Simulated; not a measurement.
# LuB2Co3, a composed functional: a self-consistent calculation at fixed positions

Program: an electronic-structure code (development build), plane waves with its own PAW datasets. The cell is a slab in vacuum. It was generated, and needn't be a real material.

## Input

Lengths are in Å, energies in eV and positions fractional. Keys for the starting density, mixing and convergence are left out.

```yaml
crystal:
  lattice:
    - [5.783321, 0.0, 0.0]
    - [-2.151094, 4.446782, 0.0]
    - [0.0, 0.0, 18.65954306]
  atoms:
    - { symbol: Lu, position: [0.732327, 0.87382, 0.54446902] }
    - { symbol: B, position: [0.269596, 0.640342, 0.45553098] }
    - { symbol: B, position: [0.497038, 0.246771, 0.49845751] }
    - { symbol: Co, position: [0.236965, 0.87016, 0.54057772] }
    - { symbol: Co, position: [0.221957, 0.357924, 0.54308226] }
    - { symbol: Co, position: [0.880513, 0.432767, 0.47746433] }
kpoints:
  mp_grid: { grid: [4, 4, 1], shift: [0.0, 0.0, 0.0] }
magnetization:
  spin_polarized: false
scf:
  occupations: { method: fermi_dirac }
  lower_state_search: "off"
hamiltonian:
  pseudopotentials: { kind: paw }
  xc: { exchange: pbe, correlation: none }
efield:
  axis: 3
  dipole_correction: true
basis:
  ecutwfc: 420
```

## Result

- Free energy: -30190.6303 eV per cell, -5031.7717 eV per atom (its zero depends on the PAW datasets)
- Energy extrapolated to zero smearing: -30190.4716 eV per cell
- Valence electrons: 82
- k-points at the start of the run: 10
- Spin: not polarised

Electrons near each atom are the smooth valence density's integral over a sphere (radii in Å: Lu 1.40, B 1.15, Co 1.39). The spheres may overlap, only waves up to 11 Å⁻¹ are summed, and the values aren't ionic charges.

| Atom | Electrons |
|---|---|
| Lu 1 | 22.74 |
| B 2 | 2.53 |
| B 3 | 2.69 |
| Co 4 | 16.88 |
| Co 5 | 16.76 |
| Co 6 | 16.69 |

Long-wave Fourier components of the smooth valence density, as its integral over the cell times exp(-iG·r), in electrons:

| h k l | d, Å | Re | Im |
|---|---|---|---|
| 0 0 1 | 18.660 | -78.7 | 12.3 |
| 0 0 2 | 9.330 | 69.3 | -22.9 |
| 0 0 3 | 6.220 | -55.6 | 30.5 |
| 1 0 0 | 5.206 | 10.1 | -1.00 |
| 1 0 1 | 5.015 | -7.02 | -0.34 |
| 1 0 -1 | 5.015 | -12.8 | 1.82 |
| 0 0 4 | 4.665 | 39.6 | -34.6 |
| 1 0 2 | 4.546 | 3.77 | 2.09 |
| 1 0 -2 | 4.546 | 14.9 | -2.15 |
| 1 -1 0 | 4.479 | -2.69 | 10.6 |
| 0 1 0 | 4.447 | 0.50 | 7.18 |
| 1 -1 1 | 4.355 | -1.80 | -4.04 |
| 1 -1 -1 | 4.355 | 7.76 | -15.7 |
| 0 1 1 | 4.326 | -4.15 | -0.52 |

This state isn't known to be the ground state.
